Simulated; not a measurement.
# La2S2O2, a composed functional: a self-consistent calculation at fixed positions

Program: an electronic-structure code (development build), plane waves with its own PAW datasets. The cell is a known structure type with other elements put in, then strained and with its atoms displaced. It was generated, and needn't be a real material.

## Input

Lengths are in Å, energies in eV and positions fractional. Keys for the starting density, mixing and convergence are left out.

```yaml
crystal:
  lattice:
    - [3.959625, -0.017568, 0.024787]
    - [-0.017568, 4.025105, -0.04797]
    - [0.044378, -0.085885, 7.133032]
  atoms:
    - { symbol: La, position: [0.241854, 0.252567, 0.190785] }
    - { symbol: La, position: [0.785209, 0.763426, 0.812754] }
    - { symbol: S, position: [0.253391, 0.237951, 0.62498] }
    - { symbol: S, position: [0.719079, 0.765668, 0.384163] }
    - { symbol: O, position: [0.774725, 0.250581, 0.995544] }
    - { symbol: O, position: [0.25226, 0.752369, 0.000764] }
kpoints:
  mp_grid: { grid: [3, 3, 2], shift: [0, 0, 0] }
magnetization:
  spin_polarized: false
scf:
  occupations: { method: fermi_dirac }
hamiltonian:
  pseudopotentials: { kind: paw }
  xc: { preset: r2scan0, exx: 0.091 }
basis:
  ecutwfc: 500
```

## Result

The hybrid ran on the mesh above. Its free energy and density were then corrected to a 5×5×3 mesh, by adding the change that an r2SCAN run showed between the two meshes.

- Free energy: -15487.0602 eV per cell, -2581.1767 eV per atom (its zero depends on the PAW datasets)
- Valence electrons: 46
- k-points at the start of the run: 10
- Spin: not polarised

Electrons near each atom are the smooth valence density's integral over a sphere (radii in Å: La 1.40, S 1.32, O 0.95). The spheres may overlap, only waves up to 11 Å⁻¹ are summed, and the values aren't ionic charges.

| Atom | Electrons |
|---|---|
| La 1 | 8.20 |
| La 2 | 8.24 |
| S 3 | 5.15 |
| S 4 | 5.15 |
| O 5 | 5.71 |
| O 6 | 5.71 |

Long-wave Fourier components of the smooth valence density, as the integral over the cell of the density times exp(-iG·r), in electrons:

| h k l | d, Å | Re | Im |
|---|---|---|---|
| 0 0 1 | 7.131 | 10.7 | 0.29 |
| 0 1 0 | 4.024 | 1.15 | -0.01 |
| 1 0 0 | 3.959 | 1.51 | -0.25 |
| 0 0 2 | 3.566 | 3.03 | 0.38 |
| 0 1 -1 | 3.541 | 4.56 | -0.46 |
| 1 0 1 | 3.480 | -3.19 | 1.09 |
| 0 1 1 | 3.469 | -4.82 | 0.40 |
| 1 0 -1 | 3.444 | 6.53 | -1.26 |
| 1 -1 0 | 2.834 | 3.09 | 0.87 |
| 1 1 0 | 2.810 | -2.85 | -0.22 |
| 0 1 -2 | 2.701 | 8.28 | 0.07 |
| 1 0 2 | 2.666 | -8.68 | 0.38 |
| 1 -1 1 | 2.658 | -7.67 | 0.24 |
| 0 1 2 | 2.638 | -8.23 | 0.60 |

This state isn't known to be the ground state.
